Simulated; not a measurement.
# YbBrBi2O3N, PBE: a self-consistent calculation at fixed positions

Program: an electronic-structure code (development build), plane waves with its own PAW datasets. The cell is a crystal's, with a point defect. It was generated, and needn't be a real material.

## Input

Lengths are in Å, energies in eV and positions fractional. Keys for the starting density, mixing and convergence are left out.

```yaml
crystal:
  lattice:
    - [3.952732, 0.012047, -0.04121]
    - [0.012047, 3.868212, -0.008879]
    - [-0.097311, -0.020967, 9.311171]
  atoms:
    - { symbol: Yb, position: [0.920417, 0.981181, 0.003019] }
    - { symbol: Br, position: [0.055664, 0.956089, 0.466494] }
    - { symbol: Bi, position: [0.485782, 0.456536, 0.737528] }
    - { symbol: Bi, position: [0.500637, 0.51117, 0.271646] }
    - { symbol: O, position: [0.418836, 0.030151, 0.860497] }
    - { symbol: O, position: [0.930773, 0.516388, 0.857977] }
    - { symbol: O, position: [0.461673, 0.946458, 0.139738] }
    - { symbol: "N", position: [0.074343, 0.513803, 0.147294] }
kpoints:
  mp_grid: { grid: [5, 5, 2], shift: [0.0, 0.5, 0.5] }
magnetization:
  spin_polarized: false
scf:
  occupations: { method: fermi_dirac }
  lower_state_search: "off"
hamiltonian:
  pseudopotentials: { kind: paw }
  xc: pbe
basis:
  ecutwfc: 420
```

## Result

- Free energy: -43458.1708 eV per cell, -5432.2714 eV per atom (its zero depends on the PAW datasets)
- Energy extrapolated to zero smearing: -43458.0403 eV per cell
- Valence electrons: 84
- k-points at the start of the run: 25
- Spin: not polarised

Electrons near each atom are the smooth valence density's integral over a sphere (radii in Å: Yb 1.40, Br 1.40, Bi 1.40, O 0.95, N 1.02). The spheres may overlap, only waves up to 11 Å⁻¹ are summed, and the values aren't ionic charges.

| Atom | Electrons |
|---|---|
| Yb 1 | 22.10 |
| Br 2 | 6.07 |
| Bi 3 | 12.84 |
| Bi 4 | 12.93 |
| O 5 | 5.70 |
| O 6 | 5.69 |
| O 7 | 5.66 |
| N 8 | 4.76 |

Long-wave Fourier components of the smooth valence density, as its integral over the cell times exp(-iG·r), in electrons:

| h k l | d, Å | Re | Im |
|---|---|---|---|
| 0 0 1 | 9.310 | 27.6 | -1.04 |
| 0 0 2 | 4.655 | -1.33 | 3.64 |
| 1 0 0 | 3.952 | -0.43 | 3.27 |
| 0 1 0 | 3.868 | 4.03 | 2.99 |
| 1 0 -1 | 3.665 | 14.8 | 8.02 |
| 1 0 1 | 3.611 | 12.2 | 7.97 |
| 0 1 -1 | 3.578 | 11.8 | 3.54 |
| 0 1 1 | 3.566 | 22.1 | 0.79 |
| 0 0 3 | 3.103 | 3.94 | -2.39 |
| 1 0 -2 | 3.044 | 34.1 | 7.10 |
| 1 0 2 | 2.982 | 30.0 | 9.33 |
| 0 1 -2 | 2.982 | 32.4 | 5.15 |
| 0 1 2 | 2.969 | 35.2 | 2.53 |
| 1 1 0 | 2.773 | 14.5 | 7.47 |

This state isn't known to be the ground state.
